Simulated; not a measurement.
# Cr2Mo, PBE: a self-consistent calculation at fixed positions

Program: an electronic-structure code (development build), plane waves with its own PAW datasets. The cell is a known structure type with other elements put in, at an estimated volume. It was generated, and needn't be a real material.

## Input

Lengths are in Å, energies in eV and positions fractional. Keys for the starting density, mixing and convergence are left out.

```yaml
crystal:
  lattice:
    - [0.0, 2.573538, 2.573538]
    - [2.573538, 0.0, 2.573538]
    - [2.573538, 2.573538, 0.0]
  atoms:
    - { symbol: Cr, position: [0.25, 0.25, 0.25] }
    - { symbol: Cr, position: [0.75, 0.75, 0.75] }
    - { symbol: Mo, position: [0.0, 0.0, 0.0] }
kpoints:
  mp_grid: { grid: [6, 6, 6], shift: [0.0, 0.0, 0.0] }
magnetization:
  spin_polarized: false
scf:
  occupations: { method: fermi_dirac }
  lower_state_search: "off"
hamiltonian:
  pseudopotentials: { kind: paw }
  xc: pbe
basis:
  ecutwfc: 420
```

## Result

- Free energy: -11705.0766 eV per cell, -3901.6922 eV per atom (its zero depends on the PAW datasets)
- Energy extrapolated to zero smearing: -11705.0023 eV per cell
- Valence electrons: 42
- k-points at the start of the run: 16
- Spin: not polarised

Electrons near each atom are the smooth valence density's integral over a sphere (radii in Å: Cr 1.40, Mo 1.40). The spheres may overlap, only waves up to 11 Å⁻¹ are summed, and the values aren't ionic charges.

| Atom | Electrons |
|---|---|
| Cr 1 | 14.95 |
| Cr 2 | 14.95 |
| Mo 3 | 14.39 |

Long-wave Fourier components of the smooth valence density, as its integral over the cell times exp(-iG·r), in electrons:

| h k l | d, Å | Re | Im |
|---|---|---|---|
| 0 0 1 | 2.972 | 7.73 | 0.00 |
| 0 1 0 | 2.972 | 7.73 | 0.00 |
| 1 0 0 | 2.972 | 7.73 | 0.00 |
| 1 1 1 | 2.972 | 7.73 | 0.00 |
| 0 1 1 | 2.574 | -10.3 | 0.00 |
| 1 0 1 | 2.574 | -10.3 | 0.00 |
| 1 1 0 | 2.574 | -10.3 | 0.00 |
| 0 1 -1 | 1.820 | 15.5 | 0.00 |
| 1 0 -1 | 1.820 | 15.5 | 0.00 |
| 1 1 2 | 1.820 | 15.5 | 0.00 |
| 1 2 1 | 1.820 | 15.5 | 0.00 |
| 1 -1 0 | 1.820 | 15.5 | 0.00 |
| 2 1 1 | 1.820 | 15.5 | 0.00 |
| 1 1 -1 | 1.552 | 2.33 | 0.00 |

This state isn't known to be the ground state.
